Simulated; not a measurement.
# C2Ag2, PBE: a self-consistent calculation at fixed positions

Program: an electronic-structure code (development build), plane waves with its own PAW datasets. The cell is a known structure type with other elements put in, at an estimated volume. It was generated, and needn't be a real material.

## Input

Lengths are in Å, energies in eV and positions fractional. Keys for the starting density, mixing and convergence are left out.

```yaml
crystal:
  lattice:
    - [-2.041714, 2.700967, 3.038196]
    - [4.083429, 0.0, 0.0]
    - [2.041714, 2.700967, -3.038196]
  atoms:
    - { symbol: C, position: [0.1269, 0.0, 0.1269] }
    - { symbol: C, position: [0.8731, 0.0, 0.8731] }
    - { symbol: Ag, position: [0.736, 0.236, 0.264] }
    - { symbol: Ag, position: [0.264, 0.764, 0.736] }
kpoints:
  mp_grid: { grid: [5, 5, 5], shift: [0.0, 0.0, 0.0] }
magnetization:
  spin_polarized: false
scf:
  occupations: { method: fermi_dirac }
  lower_state_search: "off"
hamiltonian:
  pseudopotentials: { kind: paw }
  xc: pbe
basis:
  ecutwfc: 420
```

## Result

- Free energy: -15678.6020 eV per cell, -3919.6505 eV per atom (its zero depends on the PAW datasets)
- Energy extrapolated to zero smearing: -15678.6020 eV per cell
- Valence electrons: 46
- k-points at the start of the run: 27
- Spin: not polarised

Electrons near each atom are the smooth valence density's integral over a sphere (radii in Å: C 1.06, Ag 1.40). The spheres may overlap, only waves up to 11 Å⁻¹ are summed, and the values aren't ionic charges.

| Atom | Electrons |
|---|---|
| C 1 | 3.87 |
| C 2 | 3.87 |
| Ag 3 | 17.89 |
| Ag 4 | 17.89 |

Long-wave Fourier components of the smooth valence density, as its integral over the cell times exp(-iG·r), in electrons:

| h k l | d, Å | Re | Im |
|---|---|---|---|
| 0 0 1 | 4.037 | 1.45 | 0.00 |
| 1 0 0 | 4.037 | 1.45 | 0.00 |
| 0 1 0 | 3.389 | 7.60 | 0.00 |
| 1 -1 -1 | 3.389 | 7.60 | 0.00 |
| 0 1 1 | 3.257 | -23.2 | 0.00 |
| 1 -1 0 | 3.257 | -23.2 | 0.00 |
| 1 0 -1 | 3.038 | -20.4 | 0.00 |
| 1 0 1 | 2.701 | 23.2 | 0.00 |
| 1 -1 -2 | 2.222 | 20.9 | 0.00 |
| 2 -1 -1 | 2.222 | 20.9 | 0.00 |
| 0 1 -1 | 2.222 | 20.9 | 0.00 |
| 1 1 0 | 2.222 | 20.9 | 0.00 |
| 0 1 2 | 2.112 | 1.58 | 0.00 |
| 1 -1 1 | 2.112 | 1.58 | 0.00 |

This state isn't known to be the ground state.
